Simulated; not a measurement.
# NS2Cl6Sb, r2SCAN: a self-consistent calculation at fixed positions

Program: an electronic-structure code (development build), plane waves with its own PAW datasets. The cell is strained, with displaced atoms. It was generated, and needn't be a real material.

## Input

Lengths are in Å, energies in eV and positions fractional. Keys for the starting density, mixing and convergence are left out.

```yaml
crystal:
  lattice:
    - [-0.101542, -0.03505, 7.024302]
    - [4.496724, -4.025837, 3.465144]
    - [4.650485, 4.086718, -3.5987]
  atoms:
    - { symbol: "N", position: [0.004217, 0.487245, 0.495994] }
    - { symbol: S, position: [0.202082, 0.300367, 0.658526] }
    - { symbol: S, position: [0.800216, 0.662756, 0.29479] }
    - { symbol: Cl, position: [0.288424, 0.719625, 0.287614] }
    - { symbol: Cl, position: [0.69823, 0.286661, 0.709051] }
    - { symbol: Sb, position: [0.969997, 0.020574, 0.98116] }
    - { symbol: Cl, position: [0.261602, 0.161193, 0.17917] }
    - { symbol: Cl, position: [0.217736, 0.81031, 0.813077] }
    - { symbol: Cl, position: [0.752591, 0.167563, 0.184147] }
    - { symbol: Cl, position: [0.783667, 0.838776, 0.852801] }
kpoints:
  mp_grid: { grid: [4, 3, 3], shift: [0.0, 0.0, 0.0] }
magnetization:
  spin_polarized: false
scf:
  occupations: { method: fermi_dirac, width: 0.0151 }
  lower_state_search: "off"
hamiltonian:
  pseudopotentials: { kind: paw }
  xc: r2scan
total_charge: 1
basis:
  ecutwfc: 500
```

## Result

- Free energy: -15200.8101 eV per cell, -1520.0810 eV per atom (its zero depends on the PAW datasets)
- Energy extrapolated to zero smearing: -15200.8050 eV per cell
- Valence electrons: 73
- k-points at the start of the run: 19
- Spin: not polarised

Electrons near each atom are the smooth valence density's integral over a sphere (radii in Å: N 1.02, S 1.32, Cl 1.28, Sb 1.40). The spheres may overlap, only waves up to 11 Å⁻¹ are summed, and the values aren't ionic charges.

| Atom | Electrons |
|---|---|
| N 1 | 5.48 |
| S 2 | 6.01 |
| S 3 | 5.65 |
| Cl 4 | 6.09 |
| Cl 5 | 6.30 |
| Sb 6 | 13.65 |
| Cl 7 | 6.15 |
| Cl 8 | 6.17 |
| Cl 9 | 6.16 |
| Cl 10 | 6.46 |

Long-wave Fourier components of the smooth valence density, as its integral over the cell times exp(-iG·r), in electrons:

| h k l | d, Å | Re | Im |
|---|---|---|---|
| 0 0 1 | 6.093 | 12.1 | 0.13 |
| 0 1 0 | 6.015 | 13.0 | -1.97 |
| 1 0 -1 | 5.649 | 10.7 | 1.50 |
| 1 1 0 | 5.493 | 11.9 | 2.83 |
| 1 1 -1 | 5.324 | 20.6 | -0.74 |
| 1 0 0 | 5.274 | 17.6 | 1.97 |
| 0 1 1 | 4.572 | 21.7 | 2.17 |
| 0 1 -1 | 4.038 | 19.8 | -0.54 |
| 1 0 -2 | 3.522 | 15.1 | -1.89 |
| 2 1 -1 | 3.511 | 11.1 | 0.97 |
| 1 -1 -1 | 3.478 | 13.1 | 0.45 |
| 1 1 1 | 3.432 | 10.3 | 5.26 |
| 1 2 0 | 3.418 | 13.1 | 2.95 |
| 1 1 -2 | 3.310 | 1.54 | -2.79 |

This state isn't known to be the ground state.
